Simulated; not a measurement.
# Ta2Te5CuFe2, PBE: a self-consistent calculation at fixed positions

Program: an electronic-structure code (development build), plane waves with its own PAW datasets. The cell is a crystal's, with a point defect. It was generated, and needn't be a real material.

## Input

Lengths are in Å, energies in eV and positions fractional. Keys for the starting density, mixing and convergence are left out.

```yaml
crystal:
  lattice:
    - [7.058207, 0.020279, 0.141822]
    - [0.009925, 3.450919, 0.02886]
    - [-2.936635, 0.065993, 8.999533]
  atoms:
    - { symbol: Ta, position: [0.343353, 0.359023, 0.285388] }
    - { symbol: Ta, position: [0.663638, 0.86771, 0.693062] }
    - { symbol: Te, position: [0.951019, 0.314679, 0.183278] }
    - { symbol: Te, position: [0.062869, 0.831593, 0.799838] }
    - { symbol: Te, position: [0.463542, 0.872069, 0.157544] }
    - { symbol: Te, position: [0.513314, 0.347843, 0.841423] }
    - { symbol: Cu, position: [0.723609, 0.381823, 0.489875] }
    - { symbol: Te, position: [0.27154, 0.890412, 0.502731] }
    - { symbol: Fe, position: [0.11173, 0.796451, 0.096176] }
    - { symbol: Fe, position: [0.876238, 0.390543, 0.910143] }
kpoints:
  mp_grid: { grid: [3, 5, 2], shift: [0.5, 0.5, 0.0] }
magnetization:
  spin_polarized: false
scf:
  occupations: { method: gaussian, width: 0.0298 }
  lower_state_search: "off"
hamiltonian:
  pseudopotentials: { kind: paw }
  xc: pbe
basis:
  ecutwfc: 420
```

## Result

- Free energy: -70347.3385 eV per cell, -7034.7338 eV per atom (its zero depends on the PAW datasets)
- Energy extrapolated to zero smearing: -70347.3371 eV per cell
- Valence electrons: 157
- k-points at the start of the run: 16
- Spin: not polarised

Electrons near each atom are the smooth valence density's integral over a sphere (radii in Å: Ta 1.40, Te 1.40, Cu 1.40, Fe 1.40). The spheres may overlap, only waves up to 11 Å⁻¹ are summed, and the values aren't ionic charges.

| Atom | Electrons |
|---|---|
| Ta 1 | 11.73 |
| Ta 2 | 11.30 |
| Te 3 | 14.48 |
| Te 4 | 14.23 |
| Te 5 | 14.66 |
| Te 6 | 14.36 |
| Cu 7 | 18.27 |
| Te 8 | 14.22 |
| Fe 9 | 16.45 |
| Fe 10 | 16.08 |

Long-wave Fourier components of the smooth valence density, as its integral over the cell times exp(-iG·r), in electrons:

| h k l | d, Å | Re | Im |
|---|---|---|---|
| 0 0 1 | 9.056 | 12.5 | -1.27 |
| 1 0 0 | 6.754 | 3.75 | 1.50 |
| 1 0 -1 | 6.376 | 42.7 | -4.83 |
| 1 0 1 | 4.787 | -0.58 | -5.54 |
| 0 0 2 | 4.528 | -4.18 | -2.90 |
| 1 0 -2 | 4.400 | 13.3 | 10.7 |
| 2 0 -1 | 3.517 | 27.9 | 5.97 |
| 0 1 0 | 3.450 | -6.70 | -1.52 |
| 2 0 0 | 3.377 | 6.60 | -0.28 |
| 1 0 2 | 3.338 | -5.17 | 5.83 |
| 0 1 1 | 3.242 | -6.16 | 5.13 |
| 0 1 -1 | 3.207 | 2.46 | 4.22 |
| 2 0 -2 | 3.188 | -22.4 | 1.65 |
| 1 0 -3 | 3.114 | 6.42 | 2.92 |

This state isn't known to be the ground state.
